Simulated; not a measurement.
# Ca3GeF, PBE with spin-orbit coupling: a self-consistent calculation at fixed positions

Program: an electronic-structure code (development build), plane waves with its own PAW datasets. The cell is a known structure type with other elements put in, at an estimated volume. It was generated, and needn't be a real material.

## Input

Lengths are in Å, energies in eV and positions fractional. Keys for the starting density, mixing and convergence are left out.

```yaml
crystal:
  lattice:
    - [4.797226, 0.0, 0.0]
    - [0.0, 4.797226, 0.0]
    - [0.0, 0.0, 4.797226]
  atoms:
    - { symbol: Ca, position: [0.5, 0.0, 0.0] }
    - { symbol: Ca, position: [0.0, 0.5, 0.0] }
    - { symbol: Ca, position: [0.0, 0.0, 0.5] }
    - { symbol: Ge, position: [0.5, 0.5, 0.5] }
    - { symbol: F, position: [0.0, 0.0, 0.0] }
kpoints:
  mp_grid: { grid: [4, 4, 4], shift: [0.0, 0.0, 0.0] }
magnetization:
  noncollinear: true
  spin_orbit: true
scf:
  occupations: { method: gaussian, width: 0.0278 }
hamiltonian:
  pseudopotentials: { kind: paw_fr }
  xc: pbe
basis:
  ecutwfc: 420
```

## Result

- Free energy: -10557.5342 eV per cell, -2111.5068 eV per atom (its zero depends on the PAW datasets)
- Energy extrapolated to zero smearing: -10557.5338 eV per cell
- Valence electrons: 51
- k-points at the start of the run: 10
- Spin: spinor wavefunctions, with every site's spin moment under 0.01 μB

Electrons near each atom are the smooth valence density's integral over a sphere (radii in Å: Ca 1.40, Ge 1.40, F 0.96). The spheres may overlap, only waves up to 11 Å⁻¹ are summed, and the values aren't ionic charges.

| Atom | Electrons |
|---|---|
| Ca 1 | 8.51 |
| Ca 2 | 8.51 |
| Ca 3 | 8.51 |
| Ge 4 | 12.78 |
| F 5 | 6.74 |

Long-wave Fourier components of the smooth valence density, as its integral over the cell times exp(-iG·r), in electrons:

| h k l | d, Å | Re | Im |
|---|---|---|---|
| 0 0 1 | 4.797 | 1.74 | 0.00 |
| 0 1 0 | 4.797 | 1.74 | 0.00 |
| 1 0 0 | 4.797 | 1.74 | 0.00 |
| 0 1 1 | 3.392 | 9.85 | 0.00 |
| 0 1 -1 | 3.392 | 9.85 | 0.00 |
| 1 0 1 | 3.392 | 9.85 | 0.00 |
| 1 0 -1 | 3.392 | 9.85 | 0.00 |
| 1 1 0 | 3.392 | 9.85 | 0.00 |
| 1 -1 0 | 3.392 | 9.85 | 0.00 |
| 1 1 1 | 2.770 | -19.6 | 0.00 |
| 1 1 -1 | 2.770 | -19.6 | 0.00 |
| 1 -1 1 | 2.770 | -19.6 | 0.00 |
| 1 -1 -1 | 2.770 | -19.6 | 0.00 |
| 0 0 2 | 2.399 | 26.7 | 0.00 |

This state isn't known to be the ground state.
